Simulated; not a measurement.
# RuSr2H6, r2SCAN with spin-orbit coupling: a self-consistent calculation at fixed positions

Program: an electronic-structure code (development build), plane waves with its own PAW datasets. The cell is strained, with displaced atoms. It was generated, and needn't be a real material.

## Input

Lengths are in Å, energies in eV and positions fractional. Keys for the starting density, mixing and convergence are left out.

```yaml
crystal:
  lattice:
    - [-0.039991, 3.900525, 3.95434]
    - [3.845391, 0.002282, 3.912067]
    - [3.858764, 3.871626, -0.011092]
  atoms:
    - { symbol: Ru, position: [0.996919, 0.004721, 0.997431] }
    - { symbol: Sr, position: [0.248131, 0.258176, 0.243905] }
    - { symbol: Sr, position: [0.751574, 0.753217, 0.751163] }
    - { symbol: H, position: [0.778102, 0.217827, 0.229059] }
    - { symbol: H, position: [0.215542, 0.760784, 0.226933] }
    - { symbol: H, position: [0.231791, 0.761011, 0.77481] }
    - { symbol: H, position: [0.781669, 0.215058, 0.779199] }
    - { symbol: H, position: [0.211416, 0.213722, 0.782979] }
    - { symbol: H, position: [0.769147, 0.772887, 0.229559] }
kpoints:
  mp_grid: { grid: [4, 4, 4], shift: [0.0, 0.0, 0.5] }
magnetization:
  noncollinear: true
  spin_orbit: true
scf:
  occupations: { method: fermi_dirac }
hamiltonian:
  pseudopotentials: { kind: paw_fr }
  xc: r2scan
basis:
  ecutwfc: 500
```

## Result

- Free energy: -13087.5152 eV per cell, -1454.1684 eV per atom (its zero depends on the PAW datasets)
- Energy extrapolated to zero smearing: -13087.5152 eV per cell
- Valence electrons: 42
- k-points at the start of the run: 32
- Spin: spinor wavefunctions, with every site's spin moment under 0.01 μB

Electrons near each atom are the smooth valence density's integral over a sphere (radii in Å: Ru 1.40, Sr 1.40, H 0.66). The spheres may overlap, only waves up to 11 Å⁻¹ are summed, and the values aren't ionic charges.

| Atom | Electrons |
|---|---|
| Ru 1 | 15.55 |
| Sr 2 | 7.97 |
| Sr 3 | 7.97 |
| H 4 | 0.68 |
| H 5 | 0.68 |
| H 6 | 0.66 |
| H 7 | 0.70 |
| H 8 | 0.71 |
| H 9 | 0.66 |

Long-wave Fourier components of the smooth valence density, as the integral over the cell of the density times exp(-iG·r), in electrons:

| h k l | d, Å | Re | Im |
|---|---|---|---|
| 1 0 0 | 4.544 | 13.9 | 0.27 |
| 0 0 1 | 4.499 | 13.9 | 0.18 |
| 1 1 1 | 4.482 | 13.5 | 0.14 |
| 0 1 0 | 4.479 | 13.3 | -0.31 |
| 1 1 0 | 3.938 | 1.64 | 0.31 |
| 1 0 1 | 3.885 | 1.64 | 0.22 |
| 0 1 1 | 3.872 | 1.60 | 0.07 |
| 1 0 -1 | 2.780 | 16.1 | -0.17 |
| 2 1 1 | 2.777 | 16.1 | -0.20 |
| 0 1 -1 | 2.755 | 15.9 | -0.97 |
| 1 -1 0 | 2.752 | 15.9 | 0.99 |
| 1 2 1 | 2.742 | 15.8 | -0.76 |
| 1 1 2 | 2.733 | 15.8 | 0.12 |
| 2 1 0 | 2.384 | 7.15 | 0.00 |

This state isn't known to be the ground state.
